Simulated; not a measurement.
# LaNi9Mg2, a composed functional: a self-consistent calculation at fixed positions

Program: an electronic-structure code (development build), plane waves with its own PAW datasets. The cell is disordered. It was generated, and needn't be a real material.

## Input

Lengths are in Å, energies in eV and positions fractional. Keys for the starting density, mixing and convergence are left out.

```yaml
crystal:
  lattice:
    - [6.246613, -0.146988, -0.081436]
    - [0.294854, 4.854957, -0.026661]
    - [0.415608, -0.809092, 5.734361]
  atoms:
    - { symbol: La, position: [0.921544, 0.591557, 0.567377] }
    - { symbol: Ni, position: [0.684752, 0.212347, 0.283718] }
    - { symbol: Ni, position: [0.068024, 0.073903, 0.313433] }
    - { symbol: Ni, position: [0.368442, 0.511431, 0.595407] }
    - { symbol: Ni, position: [0.612059, 0.326114, 0.827065] }
    - { symbol: Ni, position: [0.040716, 0.627103, 0.083714] }
    - { symbol: Ni, position: [0.638189, 0.673151, 0.220035] }
    - { symbol: Ni, position: [0.89225, 0.023317, 0.948325] }
    - { symbol: Ni, position: [0.207097, 0.228909, 0.841892] }
    - { symbol: Ni, position: [0.350361, 0.381446, 0.195696] }
    - { symbol: Mg, position: [0.403149, 0.993735, 0.490464] }
    - { symbol: Mg, position: [0.376707, 0.818563, 0.962794] }
kpoints:
  mp_grid: { grid: [3, 4, 3], shift: [0.0, 0.5, 0.5] }
magnetization:
  spin_polarized: false
scf:
  occupations: { method: fermi_dirac }
  lower_state_search: "off"
hamiltonian:
  pseudopotentials: { kind: paw }
  xc: { exchange: { pbe: 0.62, rpw86: 0.38 }, correlation: pbe }
basis:
  ecutwfc: 420
```

## Result

- Free energy: -62776.3768 eV per cell, -5231.3647 eV per atom (its zero depends on the PAW datasets)
- Energy extrapolated to zero smearing: -62776.1307 eV per cell
- Valence electrons: 193
- k-points at the start of the run: 18
- Spin: not polarised

Electrons near each atom are the smooth valence density's integral over a sphere (radii in Å: La 1.40, Ni 1.38, Mg 1.40). The spheres may overlap, only waves up to 11 Å⁻¹ are summed, and the values aren't ionic charges.

| Atom | Electrons |
|---|---|
| La 1 | 8.34 |
| Ni 2 | 17.78 |
| Ni 3 | 17.67 |
| Ni 4 | 17.82 |
| Ni 5 | 17.58 |
| Ni 6 | 17.72 |
| Ni 7 | 17.74 |
| Ni 8 | 17.69 |
| Ni 9 | 17.84 |
| Ni 10 | 17.91 |
| Mg 11 | 9.48 |
| Mg 12 | 9.34 |

Long-wave Fourier components of the smooth valence density, as its integral over the cell times exp(-iG·r), in electrons:

| h k l | d, Å | Re | Im |
|---|---|---|---|
| 1 0 0 | 6.230 | -8.93 | -11.2 |
| 0 0 1 | 5.736 | 24.2 | -23.6 |
| 0 1 0 | 4.811 | -11.6 | -27.3 |
| 1 0 1 | 4.370 | 29.4 | 1.88 |
| 1 0 -1 | 4.084 | 4.08 | 9.41 |
| 0 1 -1 | 3.976 | -5.81 | 3.83 |
| 1 1 0 | 3.896 | 21.4 | 17.5 |
| 1 -1 0 | 3.725 | 30.9 | 0.26 |
| 0 1 1 | 3.451 | 13.1 | -2.02 |
| 1 -1 1 | 3.365 | 5.81 | -4.06 |
| 1 1 -1 | 3.338 | 3.23 | 10.6 |
| 1 1 1 | 3.119 | -1.01 | 11.4 |
| 2 0 0 | 3.115 | 2.42 | -3.72 |
| 1 -1 -1 | 2.928 | 1.69 | 5.26 |

This state isn't known to be the ground state.
